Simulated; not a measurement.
# Au4Hg2Se4, r2SCAN: a self-consistent calculation at fixed positions

Program: an electronic-structure code (development build), plane waves with its own PAW datasets. The cell is a known structure type with other elements put in, at an estimated volume. It was generated, and needn't be a real material.

## Input

Lengths are in Å, energies in eV and positions fractional. Keys for the starting density, mixing and convergence are left out.

```yaml
crystal:
  lattice:
    - [4.077622, 0.0, 0.0]
    - [0.0, 8.080745, 0.0]
    - [-1.955661, 0.0, 6.349104]
  atoms:
    - { symbol: Au, position: [0.6297, 0.1511, 0.4081] }
    - { symbol: Au, position: [0.3703, 0.6511, 0.0919] }
    - { symbol: Au, position: [0.3703, 0.8489, 0.5919] }
    - { symbol: Au, position: [0.6297, 0.3489, 0.9081] }
    - { symbol: Hg, position: [0.0, 0.0, 0.0] }
    - { symbol: Hg, position: [0.0, 0.5, 0.5] }
    - { symbol: Se, position: [0.2014, 0.3705, 0.2338] }
    - { symbol: Se, position: [0.7986, 0.8705, 0.2662] }
    - { symbol: Se, position: [0.7986, 0.6295, 0.7662] }
    - { symbol: Se, position: [0.2014, 0.1295, 0.7338] }
kpoints:
  mp_grid: { grid: [5, 3, 3], shift: [0.5, 0.5, 0.5] }
magnetization:
  spin_polarized: false
scf:
  occupations: { method: gaussian, width: 0.0358 }
  lower_state_search: "off"
hamiltonian:
  pseudopotentials: { kind: paw }
  xc: r2scan
basis:
  ecutwfc: 500
```

## Result

- Free energy: -102221.5792 eV per cell, -10222.1579 eV per atom (its zero depends on the PAW datasets)
- Energy extrapolated to zero smearing: -102221.5792 eV per cell
- Valence electrons: 180
- k-points at the start of the run: 16
- Spin: not polarised

Electrons near each atom are the smooth valence density's integral over a sphere (radii in Å: Au 1.40, Hg 1.40, Se 1.40). The spheres may overlap, only waves up to 11 Å⁻¹ are summed, and the values aren't ionic charges.

| Atom | Electrons |
|---|---|
| Au 1 | 17.87 |
| Au 2 | 17.87 |
| Au 3 | 17.87 |
| Au 4 | 17.87 |
| Hg 5 | 18.74 |
| Hg 6 | 18.74 |
| Se 7 | 15.22 |
| Se 8 | 15.22 |
| Se 9 | 15.22 |
| Se 10 | 15.22 |

Long-wave Fourier components of the smooth valence density, as its integral over the cell times exp(-iG·r), in electrons:

| h k l | d, Å | Re | Im |
|---|---|---|---|
| 0 1 1 | 4.992 | -1.45 | 0.00 |
| 0 1 -1 | 4.992 | -1.45 | 0.00 |
| 0 2 0 | 4.040 | 8.85 | 0.00 |
| 1 0 0 | 3.897 | 5.98 | 0.00 |
| 1 1 0 | 3.510 | -1.52 | 0.00 |
| 1 -1 0 | 3.510 | 1.52 | 0.00 |
| 1 1 -1 | 3.488 | 1.46 | 0.00 |
| 1 -1 -1 | 3.488 | 1.46 | 0.00 |
| 0 2 1 | 3.409 | 19.6 | 0.00 |
| 0 2 -1 | 3.409 | -19.6 | 0.00 |
| 0 0 2 | 3.175 | 1.86 | 0.00 |
| 0 1 2 | 2.955 | 28.2 | 0.00 |
| 0 1 -2 | 2.955 | -28.2 | 0.00 |
| 1 0 -2 | 2.917 | 37.8 | 0.00 |

This state isn't known to be the ground state.
